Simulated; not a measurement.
# Ga4Re4La2, PBEsol with spin-orbit coupling: a self-consistent calculation at fixed positions

Program: an electronic-structure code (development build), plane waves with its own PAW datasets. The cell is a known structure type with other elements put in, at an estimated volume. It was generated, and needn't be a real material.

## Input

Lengths are in Å, energies in eV and positions fractional. Keys for the starting density, mixing and convergence are left out.

```yaml
crystal:
  lattice:
    - [0.0, 4.131934, 0.0]
    - [4.222282, 0.0, 0.0]
    - [2.111141, 2.065967, -10.485435]
  atoms:
    - { symbol: Ga, position: [0.606, 0.356, 0.288] }
    - { symbol: Ga, position: [0.394, 0.644, 0.712] }
    - { symbol: Re, position: [0.9629, 0.7129, 0.5742] }
    - { symbol: Re, position: [0.0371, 0.2871, 0.4258] }
    - { symbol: Re, position: [0.4619, 0.2119, 0.5762] }
    - { symbol: Re, position: [0.5381, 0.7881, 0.4238] }
    - { symbol: La, position: [0.165, 0.915, 0.17] }
    - { symbol: La, position: [0.835, 0.085, 0.83] }
    - { symbol: Ga, position: [0.716, 0.466, 0.068] }
    - { symbol: Ga, position: [0.284, 0.534, 0.932] }
kpoints:
  mp_grid: { grid: [5, 4, 2], shift: [0.0, 0.0, 0.5] }
magnetization:
  noncollinear: true
  spin_orbit: true
scf:
  occupations: { method: fermi_dirac }
hamiltonian:
  pseudopotentials: { kind: paw_fr }
  xc: pbesol
basis:
  ecutwfc: 420
```

## Result

- Free energy: -70362.8656 eV per cell, -7036.2866 eV per atom (its zero depends on the PAW datasets)
- Energy extrapolated to zero smearing: -70362.7227 eV per cell
- Valence electrons: 134
- k-points at the start of the run: 20
- Spin: spinor wavefunctions, with every site's spin moment under 0.01 μB

Electrons near each atom are the smooth valence density's integral over a sphere (radii in Å: Ga 1.40, Re 1.40, La 1.40). The spheres may overlap, only waves up to 11 Å⁻¹ are summed, and the values aren't ionic charges.

| Atom | Electrons |
|---|---|
| Ga 1 | 12.77 |
| Ga 2 | 12.77 |
| Re 3 | 13.98 |
| Re 4 | 13.98 |
| Re 5 | 13.93 |
| Re 6 | 13.93 |
| La 7 | 8.31 |
| La 8 | 8.31 |
| Ga 9 | 12.38 |
| Ga 10 | 12.38 |

Long-wave Fourier components of the smooth valence density, as its integral over the cell times exp(-iG·r), in electrons:

| h k l | d, Å | Re | Im |
|---|---|---|---|
| 0 0 1 | 10.485 | -24.1 | 0.00 |
| 0 0 2 | 5.243 | 15.0 | 0.00 |
| 0 1 0 | 4.139 | -22.8 | 0.00 |
| 0 1 1 | 4.139 | -22.8 | 0.00 |
| 1 0 0 | 4.054 | -14.7 | 0.00 |
| 1 0 1 | 4.054 | 14.7 | 0.00 |
| 0 1 2 | 3.614 | 1.51 | 0.00 |
| 0 1 -1 | 3.614 | 1.51 | 0.00 |
| 1 0 2 | 3.557 | 10.0 | 0.00 |
| 1 0 -1 | 3.557 | -10.0 | 0.00 |
| 0 0 3 | 3.495 | 2.64 | 0.00 |
| 0 1 3 | 2.976 | -12.1 | 0.00 |
| 0 1 -2 | 2.976 | -12.1 | 0.00 |
| 1 0 3 | 2.943 | -5.88 | 0.00 |

This state isn't known to be the ground state.
